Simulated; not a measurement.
# Ti2Ge2Gd2, HSE06: a self-consistent calculation at fixed positions

Program: an electronic-structure code (development build), plane waves with its own PAW datasets. The cell is a known structure type with other elements put in, at an estimated volume. It was generated, and needn't be a real material.

## Input

Lengths are in Å, energies in eV and positions fractional. Keys for the starting density, mixing and convergence are left out.

```yaml
crystal:
  lattice:
    - [0.0, 4.06150683, 0.0]
    - [4.06150683, 0.0, 0.0]
    - [2.03075391, 2.03075391, -7.71775983]
  atoms:
    - { symbol: Ti, position: [0.5, 0.0, 0.0], spin: 1.0 }
    - { symbol: Ti, position: [0.0, 0.5, 0.0], spin: 1.0 }
    - { symbol: Ge, position: [0.134, 0.134, 0.732] }
    - { symbol: Ge, position: [0.866, 0.866, 0.268] }
    - { symbol: Gd, position: [0.323, 0.323, 0.354], spin: 7.0 }
    - { symbol: Gd, position: [0.677, 0.677, 0.646], spin: 7.0 }
kpoints:
  mp_grid: { grid: [5, 5, 3], shift: [0, 0, 0] }
magnetization:
  spin_polarized: true
scf:
  occupations: { method: methfessel_paxton, width: 0.1594 }
hamiltonian:
  pseudopotentials: { kind: paw }
  xc: hse06
basis:
  ecutwfc: 420
```

## Result

- Free energy: -32264.0371 eV per cell, -5377.3395 eV per atom (its zero depends on the PAW datasets)
- Energy extrapolated to zero smearing: -32264.0364 eV per cell
- Valence electrons: 88
- k-points at the start of the run: 24
- Spin: collinear
- Total spin moment of the cell: about 18.2 μB

Electrons near each atom are the smooth valence density's integral over a sphere (radii in Å: Ti 1.40, Ge 1.40, Gd 1.40). The spheres may overlap, only waves up to 11 Å⁻¹ are summed, and the values aren't ionic charges. The spin moments are the program's own, from other spheres that don't overlap.

| Atom | Electrons | Spin moment, μB |
|---|---|---|
| Ti 1 | 10.69 | 1.18 |
| Ti 2 | 10.69 | 1.18 |
| Ge 3 | 13.17 | -0.12 |
| Ge 4 | 13.17 | -0.12 |
| Gd 5 | 15.70 | 7.23 |
| Gd 6 | 15.70 | 7.23 |

Long-wave Fourier components of the smooth valence density, as its integral over the cell times exp(-iG·r), in electrons:

| h k l | d, Å | Re | Im |
|---|---|---|---|
| 0 0 1 | 7.718 | -0.80 | 0.00 |
| 0 1 0 | 3.928 | 3.57 | 0.00 |
| 0 1 1 | 3.928 | 3.57 | 0.00 |
| 1 0 0 | 3.928 | 3.57 | 0.00 |
| 1 0 1 | 3.928 | 3.57 | 0.00 |
| 0 0 2 | 3.859 | -10.9 | 0.00 |
| 0 1 -1 | 3.188 | 4.87 | 0.00 |
| 1 0 -1 | 3.188 | 4.87 | 0.00 |
| 0 1 2 | 3.188 | 4.88 | 0.00 |
| 1 0 2 | 3.188 | 4.88 | 0.00 |
| 1 1 1 | 2.872 | 25.0 | 0.00 |
| 1 -1 0 | 2.872 | 25.0 | 0.00 |
| 1 1 0 | 2.692 | -26.6 | 0.00 |
| 1 1 2 | 2.692 | -26.6 | 0.00 |

This state isn't known to be the ground state.
